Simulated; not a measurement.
# ITa, PBE: a self-consistent calculation at fixed positions

Program: an electronic-structure code (development build), plane waves with its own PAW datasets. The cell is a known structure type with other elements put in, then strained and with its atoms displaced. It was generated, and needn't be a real material.

## Input

Lengths are in Å, energies in eV and positions fractional. Keys for the starting density, mixing and convergence are left out.

```yaml
crystal:
  lattice:
    - [4.003401, 0.019771, 0.00498]
    - [0.019771, 3.961753, -0.002253]
    - [0.00498, -0.002253, 3.994402]
  atoms:
    - { symbol: I, position: [0.492849, 0.512575, 0.507498] }
    - { symbol: Ta, position: [0.011679, 0.011738, 0.012863] }
kpoints:
  mp_grid: { grid: [5, 5, 5], shift: [0.5, 0.5, 0.5] }
magnetization:
  spin_polarized: false
scf:
  occupations: { method: fermi_dirac }
  lower_state_search: "off"
hamiltonian:
  pseudopotentials: { kind: paw }
  xc: pbe
basis:
  ecutwfc: 420
```

## Result

- Free energy: -17441.3203 eV per cell, -8720.6602 eV per atom (its zero depends on the PAW datasets)
- Energy extrapolated to zero smearing: -17441.2269 eV per cell
- Valence electrons: 30
- k-points at the start of the run: 63
- Spin: not polarised

Electrons near each atom are the smooth valence density's integral over a sphere (radii in Å: I 1.40, Ta 1.40). The spheres may overlap, only waves up to 11 Å⁻¹ are summed, and the values aren't ionic charges.

| Atom | Electrons |
|---|---|
| I 1 | 14.94 |
| Ta 2 | 10.63 |

Long-wave Fourier components of the smooth valence density, as its integral over the cell times exp(-iG·r), in electrons:

| h k l | d, Å | Re | Im |
|---|---|---|---|
| 1 0 0 | 4.003 | -3.86 | -1.18 |
| 0 0 1 | 3.994 | -3.87 | -0.10 |
| 0 1 0 | 3.962 | -3.84 | 0.35 |
| 1 0 1 | 2.831 | 15.4 | -0.94 |
| 1 1 0 | 2.830 | 15.4 | -1.20 |
| 1 0 -1 | 2.824 | 15.4 | 0.92 |
| 0 1 -1 | 2.814 | 15.4 | -0.26 |
| 0 1 1 | 2.811 | 15.2 | -2.10 |
| 1 -1 0 | 2.802 | 15.3 | 1.16 |
| 1 1 1 | 2.310 | -3.35 | -0.39 |
| 1 1 -1 | 2.308 | -3.26 | -0.40 |
| 1 -1 1 | 2.297 | -3.24 | -0.95 |
| 1 -1 -1 | 2.291 | -3.15 | -0.95 |
| 2 0 0 | 2.002 | 10.0 | 0.05 |

This state isn't known to be the ground state.
